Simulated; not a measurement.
# S6In2Zn3, LDA with spin-orbit coupling: a self-consistent calculation at fixed positions

Program: an electronic-structure code (development build), plane waves with its own PAW datasets. The cell is strained, with displaced atoms. It was generated, and needn't be a real material.

## Input

Lengths are in Å, energies in eV and positions fractional. Keys for the starting density, mixing and convergence are left out.

```yaml
crystal:
  lattice:
    - [3.95136, 0.007027, -0.065621]
    - [-1.969594, 3.317348, 0.046084]
    - [-0.320477, 0.074853, 19.765194]
  atoms:
    - { symbol: S, position: [0.982618, 0.888453, 0.34572] }
    - { symbol: In, position: [0.351149, 0.653769, 0.056034] }
    - { symbol: In, position: [0.612978, 0.318975, 0.415769] }
    - { symbol: S, position: [0.233357, 0.604362, 0.187568] }
    - { symbol: Zn, position: [0.023416, 0.001706, 0.789178] }
    - { symbol: S, position: [0.018343, 0.028593, 0.99006] }
    - { symbol: Zn, position: [0.350439, 0.681181, 0.622274] }
    - { symbol: S, position: [0.976973, 0.984894, 0.665576] }
    - { symbol: S, position: [0.37247, 0.633, 0.835731] }
    - { symbol: S, position: [0.330316, 0.674952, 0.49479] }
    - { symbol: Zn, position: [0.998325, 0.994535, 0.220055] }
kpoints:
  mp_grid: { grid: [5, 5, 1], shift: [0.0, 0.0, 0.0] }
magnetization:
  noncollinear: true
  spin_orbit: true
scf:
  occupations: { method: fermi_dirac }
hamiltonian:
  pseudopotentials: { kind: paw_fr }
  xc: lda
basis:
  ecutwfc: 420
```

## Result

- Free energy: -25879.1399 eV per cell, -2352.6491 eV per atom (its zero depends on the PAW datasets)
- Energy extrapolated to zero smearing: -25879.1065 eV per cell
- Valence electrons: 98
- k-points at the start of the run: 13
- Spin: spinor wavefunctions, with every site's spin moment under 0.01 μB

Electrons near each atom are the smooth valence density's integral over a sphere (radii in Å: S 1.32, In 1.40, Zn 1.40). The spheres may overlap, only waves up to 11 Å⁻¹ are summed, and the values aren't ionic charges.

| Atom | Electrons |
|---|---|
| S 1 | 5.34 |
| In 2 | 11.42 |
| In 3 | 11.45 |
| S 4 | 5.42 |
| Zn 5 | 11.23 |
| S 6 | 5.13 |
| Zn 7 | 11.22 |
| S 8 | 5.32 |
| S 9 | 5.19 |
| S 10 | 5.19 |
| Zn 11 | 11.47 |

Long-wave Fourier components of the smooth valence density, as its integral over the cell times exp(-iG·r), in electrons:

| h k l | d, Å | Re | Im |
|---|---|---|---|
| 0 0 1 | 19.757 | -3.54 | -2.68 |
| 0 0 2 | 9.878 | -5.39 | -5.04 |
| 0 0 3 | 6.586 | 0.00 | -10.3 |
| 0 0 4 | 4.939 | -0.16 | -0.47 |
| 0 0 5 | 3.951 | 32.8 | -23.0 |
| 1 0 0 | 3.401 | 7.32 | -17.4 |
| 1 -1 0 | 3.389 | 13.2 | 12.9 |
| 1 0 -1 | 3.365 | 2.97 | -5.52 |
| 1 -1 -1 | 3.358 | 15.0 | 7.71 |
| 1 0 1 | 3.338 | 14.2 | -7.25 |
| 1 -1 1 | 3.323 | -0.60 | 10.6 |
| 0 1 0 | 3.321 | 8.40 | 16.2 |
| 0 0 6 | 3.293 | -1.04 | 0.32 |
| 0 1 1 | 3.279 | -0.72 | 6.19 |

This state isn't known to be the ground state.
